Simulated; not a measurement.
# Rh8, PBE: a self-consistent calculation at fixed positions

Program: an electronic-structure code (development build), plane waves with its own PAW datasets. The cell matches entry 1534917 of the Crystallography Open Database, at 1.004 times its volume per atom.

## Input

Lengths are in Å, energies in eV and positions fractional. Keys for the starting density, mixing and convergence are left out.

```yaml
crystal:
  lattice:
    - [-1.917754, 0.0, 1.917754]
    - [3.835508, -7.671016, 3.835508]
    - [1.917754, 3.835508, 1.917754]
  atoms:
    - { symbol: Rh, position: [0.0, 0.0, 0.0], spin: 1, spin_axis: [-0.9699, -0.08947, -0.22647] }
    - { symbol: Rh, position: [0.0, 0.5, 0.0], spin: 1, spin_axis: [-0.77637, -0.53821, 0.32799] }
    - { symbol: Rh, position: [0.0, 0.25, 0.5], spin: 1, spin_axis: [-0.0748, 0.87365, -0.48078] }
    - { symbol: Rh, position: [0.0, 0.75, 0.5], spin: 1, spin_axis: [0.402, -0.90977, -0.10351] }
    - { symbol: Rh, position: [0.5, 0.0, 0.5], spin: 1, spin_axis: [-0.26884, -0.3692, 0.88961] }
    - { symbol: Rh, position: [0.5, 0.5, 0.5], spin: 1, spin_axis: [0.81843, -0.39193, -0.4202] }
    - { symbol: Rh, position: [0.5, 0.25, 0.0], spin: 1, spin_axis: [-0.84978, -0.20301, 0.48648] }
    - { symbol: Rh, position: [0.5, 0.75, 0.0], spin: 1, spin_axis: [-0.24186, -0.7779, 0.57998] }
kpoints:
  mp_grid: { grid: [7, 2, 4], shift: [0.5, 0.5, 0.0] }
magnetization:
  noncollinear: true
  spin_orbit: false
scf:
  occupations: { method: fermi_dirac }
hamiltonian:
  pseudopotentials: { kind: paw }
  xc: pbe
basis:
  ecutwfc: 420
```

## Result

- Free energy: -51223.2528 eV per cell, -6402.9066 eV per atom (its zero depends on the PAW datasets)
- Energy extrapolated to zero smearing: -51223.0693 eV per cell
- Valence electrons: 136
- k-points at the start of the run: 32
- Spin: spinor wavefunctions, with every site's spin moment under 0.01 μB

Electrons near each atom are the smooth valence density's integral over a sphere (radii in Å: Rh 1.40). The spheres may overlap, only waves up to 11 Å⁻¹ are summed, and the values aren't ionic charges.

| Atom | Electrons |
|---|---|
| Rh 1 | 16.36 |
| Rh 2 | 16.36 |
| Rh 3 | 16.36 |
| Rh 4 | 16.36 |
| Rh 5 | 16.36 |
| Rh 6 | 16.36 |
| Rh 7 | 16.36 |
| Rh 8 | 16.36 |

Long-wave Fourier components of the smooth valence density, as its integral over the cell times exp(-iG·r), in electrons:

| h k l | d, Å | Re | Im |
|---|---|---|---|
| 0 4 0 | 2.214 | 61.4 | 0.00 |
| 1 -2 1 | 2.214 | 61.4 | 0.00 |
| 0 0 2 | 2.214 | 61.3 | 0.00 |
| 1 2 -1 | 2.214 | 61.4 | 0.00 |
| 1 -2 -1 | 1.918 | 49.7 | 0.00 |
| 0 4 -2 | 1.918 | 49.8 | 0.00 |
| 1 2 1 | 1.918 | 49.7 | 0.00 |

This state isn't known to be the ground state.
